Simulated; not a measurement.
# ClLuO4Bi2, PBE: a self-consistent calculation at fixed positions

Program: an electronic-structure code (development build), plane waves with its own PAW datasets. The cell is strained, with displaced atoms. It was generated, and needn't be a real material.

## Input

Lengths are in Å, energies in eV and positions fractional. Keys for the starting density, mixing and convergence are left out.

```yaml
crystal:
  lattice:
    - [3.853994, -0.027051, 0.075116]
    - [-0.027051, 3.922001, 0.036593]
    - [0.173997, 0.084763, 8.942661]
  atoms:
    - { symbol: Cl, position: [0.940505, 0.962111, 0.492352] }
    - { symbol: Lu, position: [0.022489, 0.009848, 0.98026] }
    - { symbol: O, position: [0.486813, 0.010871, 0.850256] }
    - { symbol: O, position: [0.98622, 0.552459, 0.854507] }
    - { symbol: O, position: [0.490432, 0.940579, 0.136511] }
    - { symbol: O, position: [0.03476, 0.542084, 0.134763] }
    - { symbol: Bi, position: [0.468689, 0.537512, 0.725498] }
    - { symbol: Bi, position: [0.50933, 0.476036, 0.27662] }
kpoints:
  mp_grid: { grid: [5, 5, 2], shift: [0.0, 0.0, 0.5] }
magnetization:
  spin_polarized: false
scf:
  occupations: { method: fermi_dirac }
  lower_state_search: "off"
hamiltonian:
  pseudopotentials: { kind: paw }
  xc: pbe
basis:
  ecutwfc: 420
```

## Result

- Free energy: -42879.4928 eV per cell, -5359.9366 eV per atom (its zero depends on the PAW datasets)
- Energy extrapolated to zero smearing: -42879.4917 eV per cell
- Valence electrons: 86
- k-points at the start of the run: 25
- Spin: not polarised

Electrons near each atom are the smooth valence density's integral over a sphere (radii in Å: Cl 1.28, Lu 1.40, O 0.95, Bi 1.40). The spheres may overlap, only waves up to 11 Å⁻¹ are summed, and the values aren't ionic charges.

| Atom | Electrons |
|---|---|
| Cl 1 | 6.18 |
| Lu 2 | 23.11 |
| O 3 | 5.74 |
| O 4 | 5.74 |
| O 5 | 5.64 |
| O 6 | 5.64 |
| Bi 7 | 12.73 |
| Bi 8 | 12.64 |

Long-wave Fourier components of the smooth valence density, as its integral over the cell times exp(-iG·r), in electrons:

| h k l | d, Å | Re | Im |
|---|---|---|---|
| 0 0 1 | 8.936 | 27.3 | 3.11 |
| 0 0 2 | 4.468 | 0.35 | 5.39 |
| 0 1 0 | 3.921 | 5.01 | 5.26 |
| 1 0 0 | 3.852 | 4.30 | -3.72 |
| 0 1 1 | 3.616 | 15.4 | 3.19 |
| 1 0 1 | 3.588 | 19.2 | -2.64 |
| 0 1 -1 | 3.566 | 19.2 | -2.07 |
| 1 0 -1 | 3.488 | 15.8 | -7.14 |
| 0 0 3 | 2.979 | 3.83 | 3.77 |
| 0 1 2 | 2.976 | 36.9 | 3.15 |
| 1 0 2 | 2.975 | 33.2 | 4.52 |
| 0 1 -2 | 2.920 | 30.7 | -6.03 |
| 1 0 -2 | 2.862 | 34.8 | -4.24 |
| 1 -1 0 | 2.768 | 16.5 | -0.68 |

This state isn't known to be the ground state.
